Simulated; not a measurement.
# F6Ho2Ni2, PBE: a self-consistent calculation at fixed positions

Program: an electronic-structure code (development build), plane waves with its own PAW datasets. The cell is a known structure type with other elements put in, then strained and with its atoms displaced. It was generated, and needn't be a real material.

## Input

Lengths are in Å, energies in eV and positions fractional. Keys for the starting density, mixing and convergence are left out.

```yaml
crystal:
  lattice:
    - [3.057154, -0.006241, 0.039985]
    - [1.538949, -5.159434, -0.026503]
    - [-0.0978, -0.06843, -7.447791]
  atoms:
    - { symbol: F, position: [0.847222, 0.179639, 0.727627] }
    - { symbol: F, position: [0.141542, 0.8551, 0.274706] }
    - { symbol: F, position: [0.663264, 0.724131, 0.965127] }
    - { symbol: F, position: [0.368004, 0.248643, 0.418034] }
    - { symbol: F, position: [0.427673, 0.224166, 0.010772] }
    - { symbol: F, position: [0.739529, 0.721358, 0.588824] }
    - { symbol: Ho, position: [0.237934, 0.529351, 0.749527] }
    - { symbol: Ho, position: [0.758649, 0.494173, 0.247165] }
    - { symbol: Ni, position: [0.978462, 0.025183, 0.998181] }
    - { symbol: Ni, position: [0.000405, 0.958736, 0.493848] }
kpoints:
  mp_grid: { grid: [6, 4, 3], shift: [0.0, 0.0, 0.5] }
magnetization:
  spin_polarized: false
scf:
  occupations: { method: fermi_dirac }
  lower_state_search: "off"
hamiltonian:
  pseudopotentials: { kind: paw }
  xc: pbe
basis:
  ecutwfc: 420
```

## Result

- Free energy: -39166.2352 eV per cell, -3916.6235 eV per atom (its zero depends on the PAW datasets)
- Energy extrapolated to zero smearing: -39165.4563 eV per cell
- Valence electrons: 120
- k-points at the start of the run: 38
- Spin: not polarised

Electrons near each atom are the smooth valence density's integral over a sphere (radii in Å: F 0.96, Ho 1.40, Ni 1.38). The spheres may overlap, only waves up to 11 Å⁻¹ are summed, and the values aren't ionic charges.

| Atom | Electrons |
|---|---|
| F 1 | 6.74 |
| F 2 | 6.80 |
| F 3 | 6.73 |
| F 4 | 6.73 |
| F 5 | 6.83 |
| F 6 | 6.86 |
| Ho 7 | 19.35 |
| Ho 8 | 19.09 |
| Ni 9 | 18.22 |
| Ni 10 | 18.32 |

Long-wave Fourier components of the smooth valence density, as its integral over the cell times exp(-iG·r), in electrons:

| h k l | d, Å | Re | Im |
|---|---|---|---|
| 0 0 1 | 7.445 | 0.01 | 0.83 |
| 0 1 0 | 5.156 | 2.38 | 3.30 |
| 0 1 1 | 4.275 | -1.05 | -8.45 |
| 0 1 -1 | 4.203 | 1.08 | -4.09 |
| 0 0 2 | 3.723 | 4.16 | 2.49 |
| 0 1 2 | 3.045 | 52.0 | 1.77 |
| 0 1 -2 | 2.992 | 44.3 | -3.57 |
| 1 1 0 | 2.934 | 22.1 | 5.44 |
| 1 0 0 | 2.927 | 23.5 | 5.64 |
| 1 0 -1 | 2.752 | -16.6 | 2.25 |
| 1 1 -1 | 2.748 | 20.9 | -4.68 |
| 1 1 1 | 2.711 | -21.1 | -4.96 |
| 1 0 1 | 2.696 | 6.68 | 4.05 |
| 0 2 0 | 2.578 | 23.1 | -5.26 |

This state isn't known to be the ground state.
